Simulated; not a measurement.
# Ba2Ti2O6, PBE +U: a self-consistent calculation at fixed positions

Program: an electronic-structure code (development build), plane waves with its own PAW datasets. The cell matches entry 9016638 of the Crystallography Open Database, at 1.009 times its volume per atom.

## Input

Lengths are in Å, energies in eV and positions fractional. Keys for the starting density, mixing and convergence are left out.

```yaml
crystal:
  lattice:
    - [-3.99894995, -2.84576928, 2.85329101]
    - [-3.99894995, 2.84576928, -2.85329101]
    - [0.0, 2.84576928, 2.85329101]
  atoms:
    - { symbol: Ba, position: [0.0, 0.0, 0.0] }
    - { symbol: Ba, position: [0.5, 0.5, 0.0] }
    - { symbol: Ti, position: [0.00845, 0.49155, 0.5169] }
    - { symbol: Ti, position: [0.50845, 0.99155, 0.5169] }
    - { symbol: O, position: [0.2005, 0.7995, 0.401] }
    - { symbol: O, position: [0.7005, 0.2995, 0.401] }
    - { symbol: O, position: [0.2463, 0.2537, 0.5046] }
    - { symbol: O, position: [0.7463, 0.7537, 0.5046] }
    - { symbol: O, position: [0.0023, 0.4977, 0.9926] }
    - { symbol: O, position: [0.5023, 0.9977, 0.9926] }
kpoints:
  mp_grid: { grid: [3, 3, 5], shift: [0.5, 0.5, 0.5] }
magnetization:
  spin_polarized: true
scf:
  occupations: { method: fermi_dirac, width: 0.1435 }
hamiltonian:
  pseudopotentials: { kind: paw }
  xc: pbe
  hubbard:
    projectors: all-electron-ortho-atomic
    sites: [{ species: Ti, l: d, u_eff: 4.75 }]
basis:
  ecutwfc: 420
```

## Result

- Free energy: -20308.9929 eV per cell, -2030.8993 eV per atom (its zero depends on the PAW datasets)
- Energy extrapolated to zero smearing: -20308.9928 eV per cell
- Valence electrons: 80
- k-points at the start of the run: 16
- Spin: collinear, with every site's spin moment under 0.01 μB

Electrons near each atom are the smooth valence density's integral over a sphere (radii in Å: Ba 1.40, Ti 1.40, O 0.95). The spheres may overlap, only waves up to 11 Å⁻¹ are summed, and the values aren't ionic charges.

| Atom | Electrons |
|---|---|
| Ba 1 | 7.54 |
| Ba 2 | 7.54 |
| Ti 3 | 11.41 |
| Ti 4 | 11.41 |
| O 5 | 5.71 |
| O 6 | 5.71 |
| O 7 | 5.72 |
| O 8 | 5.72 |
| O 9 | 5.72 |
| O 10 | 5.72 |

Long-wave Fourier components of the smooth valence density, as its integral over the cell times exp(-iG·r), in electrons:

| h k l | d, Å | Re | Im |
|---|---|---|---|
| 0 0 1 | 4.030 | -14.8 | -3.44 |
| 1 -1 0 | 4.030 | -14.8 | -3.44 |
| 1 1 0 | 3.999 | -16.8 | 0.00 |
| 1 -1 1 | 2.853 | 4.82 | 5.16 |
| 1 -1 -1 | 2.846 | 11.1 | 0.00 |
| 0 2 0 | 2.838 | 12.6 | 7.24 |
| 1 1 1 | 2.838 | 12.6 | -7.24 |
| 1 1 -1 | 2.838 | 12.6 | 7.24 |
| 2 0 0 | 2.838 | 12.6 | -7.24 |
| 0 2 -1 | 2.323 | 9.65 | -9.74 |
| 2 0 1 | 2.323 | 9.65 | 9.74 |
| 0 2 1 | 2.319 | 14.2 | 0.00 |
| 2 0 -1 | 2.319 | 14.2 | 0.00 |
| 0 0 2 | 2.015 | 25.6 | 4.11 |

This state isn't known to be the ground state.
